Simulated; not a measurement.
# V2Cl2O2, revPBE0: a self-consistent calculation at fixed positions

Program: an electronic-structure code (development build), plane waves with its own PAW datasets. The cell is a known structure type with other elements put in, at an estimated volume. It was generated, and needn't be a real material.

## Input

Lengths are in Å, energies in eV and positions fractional. Keys for the starting density, mixing and convergence are left out.

```yaml
crystal:
  lattice:
    - [3.839609, 0.0, 0.0]
    - [0.0, 8.041848, 0.0]
    - [0.0, 0.0, 3.354071]
  atoms:
    - { symbol: V, position: [0.25, 0.11568, 0.75], spin: 2.0 }
    - { symbol: V, position: [0.75, 0.88432, 0.25], spin: 2.0 }
    - { symbol: Cl, position: [0.25, 0.33003, 0.25], spin: 0.0 }
    - { symbol: Cl, position: [0.75, 0.66997, 0.75], spin: 0.0 }
    - { symbol: O, position: [0.25, 0.95168, 0.25], spin: 0.0 }
    - { symbol: O, position: [0.75, 0.04832, 0.75], spin: 0.0 }
kpoints:
  mp_grid: { grid: [5, 3, 5], shift: [0, 0, 0] }
magnetization:
  spin_polarized: true
scf:
  occupations: { method: fermi_dirac }
hamiltonian:
  pseudopotentials: { kind: paw }
  xc: revpbe0
basis:
  ecutwfc: 420
```

## Result

- Free energy: -9136.9936 eV per cell, -1522.8323 eV per atom (its zero depends on the PAW datasets)
- Energy extrapolated to zero smearing: -9136.9936 eV per cell
- Valence electrons: 52
- k-points at the start of the run: 18
- Spin: collinear
- Total spin moment of the cell: about 4.0 μB

Electrons near each atom are the smooth valence density's integral over a sphere (radii in Å: V 1.40, Cl 1.28, O 0.95). The spheres may overlap, only waves up to 11 Å⁻¹ are summed, and the values aren't ionic charges. The spin moments are the program's own, from other spheres that don't overlap.

| Atom | Electrons | Spin moment, μB |
|---|---|---|
| V 1 | 12.29 | 1.57 |
| V 2 | 12.29 | 1.57 |
| Cl 3 | 6.29 | -0.01 |
| Cl 4 | 6.29 | -0.01 |
| O 5 | 5.79 | 0.00 |
| O 6 | 5.79 | 0.00 |

Long-wave Fourier components of the smooth valence density, as its integral over the cell times exp(-iG·r), in electrons:

| h k l | d, Å | Re | Im |
|---|---|---|---|
| 0 1 0 | 8.042 | 22.7 | 0.00 |
| 0 2 0 | 4.021 | 5.63 | 0.00 |
| 1 1 0 | 3.465 | -16.4 | 0.00 |
| 1 -1 0 | 3.465 | 16.4 | 0.00 |
| 0 1 1 | 3.096 | 7.27 | 0.00 |
| 0 1 -1 | 3.096 | -7.27 | 0.00 |
| 1 2 0 | 2.777 | -5.41 | 0.00 |
| 1 -2 0 | 2.777 | 5.41 | 0.00 |
| 0 3 0 | 2.681 | 2.33 | 0.00 |
| 0 2 1 | 2.576 | 23.7 | 0.00 |
| 0 2 -1 | 2.576 | -23.7 | 0.00 |
| 1 0 1 | 2.526 | 1.20 | 0.00 |
| 1 0 -1 | 2.526 | -1.20 | 0.00 |
| 1 1 1 | 2.410 | 5.28 | 0.00 |

This state isn't known to be the ground state. A hybrid can settle in a wrong state on a partly filled d or f shell, so these values are doubtful.
